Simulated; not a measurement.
# S8Cu4Cd2Ge2, a composed functional: a self-consistent calculation at fixed positions

Program: an electronic-structure code (development build), plane waves with its own PAW datasets. The cell is strained, with displaced atoms. It was generated, and needn't be a real material.

## Input

Lengths are in Å, energies in eV and positions fractional. Keys for the starting density, mixing and convergence are left out.

```yaml
crystal:
  lattice:
    - [7.656185, 0.053983, 0.204593]
    - [0.046003, 6.608977, 0.056492]
    - [0.167542, 0.054286, 6.473556]
  atoms:
    - { symbol: S, position: [0.229178, 0.34843, 0.353231] }
    - { symbol: S, position: [0.276728, 0.65257, 0.864482] }
    - { symbol: S, position: [0.778276, 0.348048, 0.356618] }
    - { symbol: S, position: [0.730793, 0.65526, 0.857671] }
    - { symbol: S, position: [0.009446, 0.193604, 0.844497] }
    - { symbol: S, position: [0.501591, 0.801598, 0.341753] }
    - { symbol: Cu, position: [0.259192, 0.323511, 0.997422] }
    - { symbol: Cu, position: [0.244194, 0.67671, 0.504933] }
    - { symbol: Cu, position: [0.745917, 0.32511, 0.998883] }
    - { symbol: Cu, position: [0.755336, 0.67665, 0.498366] }
    - { symbol: S, position: [0.002454, 0.84747, 0.400278] }
    - { symbol: S, position: [0.507235, 0.143972, 0.89474] }
    - { symbol: Cd, position: [0.994531, 0.843071, 0.997782] }
    - { symbol: Cd, position: [0.506268, 0.156593, 0.492925] }
    - { symbol: Ge, position: [0.002078, 0.18068, 0.488596] }
    - { symbol: Ge, position: [0.495177, 0.812225, 0.984009] }
kpoints:
  mp_grid: { grid: [3, 3, 3], shift: [0.5, 0.5, 0.5] }
magnetization:
  spin_polarized: false
scf:
  occupations: { method: methfessel_paxton, width: 0.0122 }
  lower_state_search: "off"
hamiltonian:
  pseudopotentials: { kind: paw }
  xc:
    exchange: { pbe: { weight: 1.0, kappa: 0.711, mu: 0.1711 } }
    correlation: lyp
basis:
  ecutwfc: 420
```

## Result

- Free energy: -58528.8115 eV per cell, -3658.0507 eV per atom (its zero depends on the PAW datasets)
- Energy extrapolated to zero smearing: -58528.8115 eV per cell
- Valence electrons: 192
- k-points at the start of the run: 14
- Spin: not polarised

Electrons near each atom are the smooth valence density's integral over a sphere (radii in Å: S 1.32, Cu 1.40, Cd 1.40, Ge 1.40). The spheres may overlap, only waves up to 11 Å⁻¹ are summed, and the values aren't ionic charges.

| Atom | Electrons |
|---|---|
| S 1 | 5.44 |
| S 2 | 5.48 |
| S 3 | 5.44 |
| S 4 | 5.46 |
| S 5 | 5.41 |
| S 6 | 5.40 |
| Cu 7 | 18.70 |
| Cu 8 | 18.66 |
| Cu 9 | 18.63 |
| Cu 10 | 18.69 |
| S 11 | 5.44 |
| S 12 | 5.43 |
| Cd 13 | 18.72 |
| Cd 14 | 18.71 |
| Ge 15 | 13.29 |
| Ge 16 | 13.37 |

Long-wave Fourier components of the smooth valence density, as the integral over the cell of the density times exp(-iG·r), in electrons:

| h k l | d, Å | Re | Im |
|---|---|---|---|
| 1 0 0 | 7.648 | -0.14 | 0.73 |
| 0 1 0 | 6.608 | -3.91 | 0.63 |
| 0 0 1 | 6.466 | 0.25 | 0.42 |
| 1 0 1 | 5.071 | 4.61 | -1.42 |
| 1 1 0 | 5.033 | 0.47 | 5.91 |
| 1 -1 0 | 4.967 | 0.39 | -5.11 |
| 1 0 -1 | 4.815 | 3.07 | 0.62 |
| 0 1 1 | 4.660 | -3.20 | -12.6 |
| 0 1 -1 | 4.584 | 2.00 | -12.6 |
| 1 1 1 | 4.066 | 7.95 | 0.31 |
| 1 -1 1 | 3.981 | 8.00 | -0.05 |
| 1 -1 -1 | 3.898 | 9.52 | 0.16 |
| 1 1 -1 | 3.884 | 7.33 | -0.72 |
| 2 0 0 | 3.824 | -11.1 | 0.85 |

This state isn't known to be the ground state.
